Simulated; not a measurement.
# PtAlF5, PBEsol with spin-orbit coupling: a self-consistent calculation at fixed positions

Program: an electronic-structure code (development build), plane waves with its own PAW datasets. The cell is a known structure type with other elements put in, then strained and with its atoms displaced. It was generated, and needn't be a real material.

## Input

Lengths are in Å, energies in eV and positions fractional. Keys for the starting density, mixing and convergence are left out.

```yaml
crystal:
  lattice:
    - [0.005354, -0.009077, 3.568515]
    - [3.732065, -3.122178, 1.797762]
    - [3.728891, 3.124791, -1.78658]
  atoms:
    - { symbol: Pt, position: [0.0026, 0.998868, 0.993467] }
    - { symbol: Al, position: [0.000847, 0.486879, 0.496177] }
    - { symbol: F, position: [0.991656, 0.745024, 0.730401] }
    - { symbol: F, position: [0.004604, 0.264789, 0.264427] }
    - { symbol: F, position: [0.514132, 0.499866, 0.49534] }
    - { symbol: F, position: [0.71341, 0.790207, 0.206853] }
    - { symbol: F, position: [0.300604, 0.21508, 0.796242] }
kpoints:
  mp_grid: { grid: [6, 4, 4], shift: [0.0, 0.5, 0.0] }
magnetization:
  noncollinear: true
  spin_orbit: true
scf:
  occupations: { method: fermi_dirac }
hamiltonian:
  pseudopotentials: { kind: paw_fr }
  xc: pbesol
basis:
  ecutwfc: 420
```

## Result

- Free energy: -16945.4694 eV per cell, -2420.7813 eV per atom (its zero depends on the PAW datasets)
- Energy extrapolated to zero smearing: -16945.4212 eV per cell
- Valence electrons: 56
- k-points at the start of the run: 48
- Spin: spinor wavefunctions, with every site's spin moment under 0.01 μB

Electrons near each atom are the smooth valence density's integral over a sphere (radii in Å: Pt 1.40, Al 1.40, F 0.96). The spheres may overlap, only waves up to 11 Å⁻¹ are summed, and the values aren't ionic charges.

| Atom | Electrons |
|---|---|
| Pt 1 | 16.99 |
| Al 2 | 5.09 |
| F 3 | 6.80 |
| F 4 | 6.82 |
| F 5 | 6.83 |
| F 6 | 6.74 |
| F 7 | 6.76 |

Long-wave Fourier components of the smooth valence density, as its integral over the cell times exp(-iG·r), in electrons:

| h k l | d, Å | Re | Im |
|---|---|---|---|
| 0 0 1 | 4.787 | 8.78 | 0.30 |
| 0 1 0 | 4.784 | 8.82 | -0.03 |
| 0 1 1 | 3.731 | 19.6 | 0.75 |
| 1 1 0 | 3.223 | 4.19 | 0.03 |
| 1 0 -1 | 3.215 | 4.53 | -0.94 |
| 0 1 -1 | 3.119 | 18.5 | -0.95 |
| 1 1 -1 | 3.104 | 14.4 | -0.12 |
| 1 0 0 | 3.091 | 14.0 | 0.60 |
| 0 0 2 | 2.394 | -3.93 | 0.85 |
| 0 2 0 | 2.392 | -4.44 | 1.03 |
| 1 2 0 | 2.389 | -7.21 | 1.05 |
| 1 0 -2 | 2.384 | -8.03 | 0.11 |
| 1 1 1 | 2.383 | -8.21 | 0.83 |
| 1 -1 -1 | 2.377 | -7.53 | -0.21 |

This state isn't known to be the ground state.
